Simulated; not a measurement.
# B3MgK, a composed functional: a self-consistent calculation at fixed positions

Program: an electronic-structure code (development build), plane waves with its own PAW datasets. The cell is a known structure type with other elements put in, at an estimated volume. It was generated, and needn't be a real material.

## Input

Lengths are in Å, energies in eV and positions fractional. Keys for the starting density, mixing and convergence are left out.

```yaml
crystal:
  lattice:
    - [4.059672, 0.0, 0.0]
    - [0.0, 4.059672, 0.0]
    - [0.0, 0.0, 4.059672]
  atoms:
    - { symbol: B, position: [0.0, 0.5, 0.5] }
    - { symbol: B, position: [0.5, 0.0, 0.5] }
    - { symbol: B, position: [0.5, 0.5, 0.0] }
    - { symbol: Mg, position: [0.5, 0.5, 0.5] }
    - { symbol: K, position: [0.0, 0.0, 0.0] }
kpoints:
  mp_grid: { grid: [5, 5, 5], shift: [0.0, 0.0, 0.0] }
magnetization:
  spin_polarized: false
scf:
  occupations: { method: gaussian, width: 0.0292 }
  lower_state_search: "off"
hamiltonian:
  pseudopotentials: { kind: paw }
  xc: { exchange: { pbe: 0.67, b88: 0.33 }, correlation: pbe }
basis:
  ecutwfc: 420
```

## Result

- Free energy: -3920.5167 eV per cell, -784.1033 eV per atom (its zero depends on the PAW datasets)
- Energy extrapolated to zero smearing: -3920.5162 eV per cell
- Valence electrons: 28
- k-points at the start of the run: 10
- Spin: not polarised

Electrons near each atom are the smooth valence density's integral over a sphere (radii in Å: B 1.15, Mg 1.40, K 1.40). The spheres may overlap, only waves up to 11 Å⁻¹ are summed, and the values aren't ionic charges.

| Atom | Electrons |
|---|---|
| B 1 | 2.38 |
| B 2 | 2.38 |
| B 3 | 2.38 |
| Mg 4 | 10.41 |
| K 5 | 8.08 |

Long-wave Fourier components of the smooth valence density, as its integral over the cell times exp(-iG·r), in electrons:

| h k l | d, Å | Re | Im |
|---|---|---|---|
| 0 0 1 | 4.060 | -3.63 | 0.00 |
| 0 1 0 | 4.060 | -3.63 | 0.00 |
| 1 0 0 | 4.060 | -3.63 | 0.00 |
| 0 1 1 | 2.871 | 10.7 | 0.00 |
| 0 1 -1 | 2.871 | 10.7 | 0.00 |
| 1 0 1 | 2.871 | 10.7 | 0.00 |
| 1 0 -1 | 2.871 | 10.7 | 0.00 |
| 1 1 0 | 2.871 | 10.7 | 0.00 |
| 1 -1 0 | 2.871 | 10.7 | 0.00 |
| 1 1 1 | 2.344 | -0.31 | 0.00 |
| 1 1 -1 | 2.344 | -0.31 | 0.00 |
| 1 -1 1 | 2.344 | -0.31 | 0.00 |
| 1 -1 -1 | 2.344 | -0.31 | 0.00 |
| 0 0 2 | 2.030 | 10.1 | 0.00 |

This state isn't known to be the ground state.
